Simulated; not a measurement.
# Mn2Fe4O8, PBE +U: a self-consistent calculation at fixed positions

Program: an electronic-structure code (development build), plane waves with its own PAW datasets. The cell matches entry 1010131 of the Crystallography Open Database, at 0.961 times its volume per atom.

## Input

Lengths are in Å, energies in eV and positions fractional. Keys for the starting density, mixing and convergence are left out.

```yaml
crystal:
  lattice:
    - [0.0, 4.20177992, 4.20177992]
    - [4.20177992, 0.0, 4.20177992]
    - [4.20177992, 4.20177992, 0.0]
  atoms:
    - { symbol: Mn, position: [0.0, 0.0, 0.0], spin: -4.5 }
    - { symbol: Mn, position: [0.25, 0.25, 0.25], spin: -4.5 }
    - { symbol: Fe, position: [0.625, 0.625, 0.625], spin: 4.0 }
    - { symbol: Fe, position: [0.125, 0.625, 0.625], spin: 4.0 }
    - { symbol: Fe, position: [0.625, 0.625, 0.125], spin: 4.0 }
    - { symbol: Fe, position: [0.625, 0.125, 0.625], spin: 4.0 }
    - { symbol: O, position: [0.375, 0.375, 0.375] }
    - { symbol: O, position: [0.375, 0.875, 0.875] }
    - { symbol: O, position: [0.375, 0.375, 0.875] }
    - { symbol: O, position: [0.875, 0.375, 0.875] }
    - { symbol: O, position: [0.875, 0.375, 0.375] }
    - { symbol: O, position: [0.875, 0.875, 0.875] }
    - { symbol: O, position: [0.375, 0.875, 0.375] }
    - { symbol: O, position: [0.875, 0.875, 0.375] }
kpoints:
  mp_grid: { grid: [4, 4, 4], shift: [0.0, 0.0, 0.0] }
magnetization:
  spin_polarized: true
scf:
  occupations: { method: fermi_dirac }
hamiltonian:
  pseudopotentials: { kind: paw }
  xc: pbe
  hubbard:
    projectors: all-electron-ortho-atomic
    sites:
      - { species: Fe, l: d, u_eff: 5.56 }
      - { species: Mn, l: d, u_eff: 6.81 }
basis:
  ecutwfc: 420
```

## Result

- Free energy: -30242.5213 eV per cell, -2160.1801 eV per atom (its zero depends on the PAW datasets)
- Energy extrapolated to zero smearing: -30242.5202 eV per cell
- Valence electrons: 142
- k-points at the start of the run: 8
- Spin: collinear
- Total spin moment of the cell: about 10.0 μB

Electrons near each atom are the smooth valence density's integral over a sphere (radii in Å: Mn 1.40, Fe 1.40, O 0.95). The spheres may overlap, only waves up to 11 Å⁻¹ are summed, and the values aren't ionic charges. The spin moments are the program's own, from other spheres that don't overlap.

| Atom | Electrons | Spin moment, μB |
|---|---|---|
| Mn 1 | 15.76 | -3.58 |
| Mn 2 | 15.76 | -3.58 |
| Fe 3 | 15.43 | 3.91 |
| Fe 4 | 15.43 | 3.91 |
| Fe 5 | 15.43 | 3.91 |
| Fe 6 | 15.43 | 3.91 |
| O 7 | 5.77 | 0.25 |
| O 8 | 5.77 | 0.25 |
| O 9 | 5.77 | 0.25 |
| O 10 | 5.77 | 0.25 |
| O 11 | 5.77 | 0.25 |
| O 12 | 5.77 | 0.25 |
| O 13 | 5.77 | 0.25 |
| O 14 | 5.77 | 0.25 |

Long-wave Fourier components of the smooth valence density, as its integral over the cell times exp(-iG·r), in electrons:

| h k l | d, Å | Re | Im |
|---|---|---|---|
| 0 0 1 | 4.852 | -6.51 | 6.51 |
| 0 1 0 | 4.852 | -6.51 | 6.51 |
| 1 0 0 | 4.852 | -6.51 | 6.51 |
| 1 1 1 | 4.852 | -6.51 | -6.51 |
| 0 1 -1 | 2.971 | 20.5 | 0.00 |
| 1 0 -1 | 2.971 | 20.5 | 0.00 |
| 1 1 2 | 2.971 | 20.5 | 0.00 |
| 1 2 1 | 2.971 | 20.5 | 0.00 |
| 1 -1 0 | 2.971 | 20.5 | 0.00 |
| 2 1 1 | 2.971 | 20.5 | 0.00 |
| 1 1 -1 | 2.534 | 23.5 | -23.5 |
| 1 2 0 | 2.534 | 23.5 | 23.5 |
| 2 1 0 | 2.534 | 23.5 | 23.5 |
| 2 2 1 | 2.534 | 23.5 | -23.5 |

This state isn't known to be the ground state.
